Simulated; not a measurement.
# Pt3Ti3FeN, r2SCAN: a self-consistent calculation at fixed positions

Program: an electronic-structure code (development build), plane waves with its own PAW datasets. The cell is a stack of two films. It was generated, and needn't be a real material.

## Input

Lengths are in Å, energies in eV and positions fractional. Keys for the starting density, mixing and convergence are left out.

```yaml
crystal:
  lattice:
    - [3.127085, 0.092674, 0.008707]
    - [0.092674, 3.09829, -0.081209]
    - [0.034996, -0.326399, 12.636391]
  atoms:
    - { symbol: Pt, position: [0.443978, 0.405923, 0.195684] }
    - { symbol: Pt, position: [0.441627, 0.433457, 0.466486] }
    - { symbol: Pt, position: [0.407119, 0.442006, 0.730439] }
    - { symbol: Ti, position: [0.944239, 0.930707, 0.064961] }
    - { symbol: Ti, position: [0.948651, 0.932306, 0.330614] }
    - { symbol: Ti, position: [0.933699, 0.936288, 0.599059] }
    - { symbol: Fe, position: [0.719754, 0.8713, 0.85524] }
    - { symbol: "N", position: [0.71338, 0.386586, 0.93966] }
kpoints:
  mp_grid: { grid: [6, 6, 2], shift: [0.5, 0.5, 0.5] }
magnetization:
  spin_polarized: false
scf:
  occupations: { method: cold, width: 0.2046 }
  lower_state_search: "off"
hamiltonian:
  pseudopotentials: { kind: paw }
  xc: r2scan
basis:
  ecutwfc: 500
```

## Result

- Free energy: -49996.9358 eV per cell, -6249.6170 eV per atom (its zero depends on the PAW datasets)
- Energy extrapolated to zero smearing: -49996.9355 eV per cell
- Valence electrons: 111
- k-points at the start of the run: 36
- Spin: not polarised

Electrons near each atom are the smooth valence density's integral over a sphere (radii in Å: Pt 1.40, Ti 1.40, Fe 1.40, N 1.02). The spheres may overlap, only waves up to 11 Å⁻¹ are summed, and the values aren't ionic charges.

| Atom | Electrons |
|---|---|
| Pt 1 | 17.12 |
| Pt 2 | 17.11 |
| Pt 3 | 17.16 |
| Ti 4 | 10.78 |
| Ti 5 | 10.84 |
| Ti 6 | 10.87 |
| Fe 7 | 16.37 |
| N 8 | 4.77 |

Long-wave Fourier components of the smooth valence density, as its integral over the cell times exp(-iG·r), in electrons:

| h k l | d, Å | Re | Im |
|---|---|---|---|
| 0 0 1 | 12.623 | -3.61 | 3.42 |
| 0 0 2 | 6.312 | -8.60 | 1.29 |
| 0 0 3 | 4.208 | -13.7 | -4.13 |
| 0 0 4 | 3.156 | -0.10 | 4.16 |
| 1 0 0 | 3.123 | -12.7 | 8.64 |
| 0 1 0 | 3.091 | -4.38 | 0.36 |
| 0 1 -1 | 3.039 | 14.3 | 3.56 |
| 1 0 1 | 3.037 | -3.98 | 8.00 |
| 1 0 -1 | 3.026 | 10.4 | 16.2 |
| 0 1 1 | 2.967 | 1.45 | 6.10 |
| 0 1 -2 | 2.835 | 13.6 | -2.40 |
| 1 0 2 | 2.808 | -2.14 | 2.47 |
| 1 0 -2 | 2.790 | 22.0 | 9.12 |
| 0 1 2 | 2.720 | -0.38 | 6.17 |

This state isn't known to be the ground state.
